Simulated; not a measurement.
# O2AlLi, PBE0: a self-consistent calculation at fixed positions

Program: an electronic-structure code (development build), plane waves with its own PAW datasets. The cell is a known structure type with other elements put in, then strained and with its atoms displaced. It was generated, and needn't be a real material.

## Input

Lengths are in Å, energies in eV and positions fractional. Keys for the starting density, mixing and convergence are left out.

```yaml
crystal:
  lattice:
    - [2.79032, 0.016919, -0.010168]
    - [-1.380508, 2.43672, 0.042566]
    - [-1.407117, 0.878286, 4.424898]
  atoms:
    - { symbol: O, position: [0.222233, 0.726608, 0.742591] }
    - { symbol: O, position: [0.76072, 0.240071, 0.284907] }
    - { symbol: Al, position: [0.488027, 0.53485, 0.489012] }
    - { symbol: Li, position: [0.97872, 0.016992, 0.993766] }
kpoints:
  mp_grid: { grid: [5, 5, 3], shift: [0, 0, 0] }
magnetization:
  spin_polarized: false
scf:
  occupations: { method: fermi_dirac, width: 0.0487 }
hamiltonian:
  pseudopotentials: { kind: paw }
  xc: pbe0
basis:
  ecutwfc: 420
```

## Result

The hybrid ran on the mesh above. Its free energy and density were then corrected to a 7×7×4 mesh, by adding the change that a PBE run showed between the two meshes.

- Free energy: -1883.3070 eV per cell, -470.8268 eV per atom (its zero depends on the PAW datasets)
- Valence electrons: 18
- k-points at the start of the run: 38
- Spin: not polarised

Electrons near each atom are the smooth valence density's integral over a sphere (radii in Å: O 0.95, Al 1.40, Li 1.40). The spheres may overlap, only waves up to 11 Å⁻¹ are summed, and the values aren't ionic charges.

| Atom | Electrons |
|---|---|
| O 1 | 5.89 |
| O 2 | 5.96 |
| Al 3 | 4.14 |
| Li 4 | 4.14 |

Long-wave Fourier components of the smooth valence density, as the integral over the cell of the density times exp(-iG·r), in electrons:

| h k l | d, Å | Re | Im |
|---|---|---|---|
| 0 0 1 | 4.406 | -0.41 | 0.18 |
| 1 0 0 | 2.400 | 2.51 | 0.29 |
| 0 1 0 | 2.390 | 1.26 | -0.20 |
| 1 -1 -1 | 2.381 | 1.98 | 0.30 |
| 0 1 1 | 2.316 | -5.63 | -0.28 |
| 1 0 -1 | 2.279 | -5.58 | -0.87 |
| 1 -1 0 | 2.248 | -5.56 | 0.80 |
| 0 0 2 | 2.203 | -4.99 | 1.31 |
| 1 0 1 | 1.969 | 7.23 | 0.05 |
| 1 -1 -2 | 1.968 | 7.29 | 0.95 |
| 0 1 -1 | 1.936 | 7.12 | 0.93 |
| 0 1 2 | 1.824 | 3.20 | -0.12 |
| 1 0 -2 | 1.783 | 2.29 | 0.23 |
| 1 -1 1 | 1.762 | 2.55 | 0.28 |

This state isn't known to be the ground state.
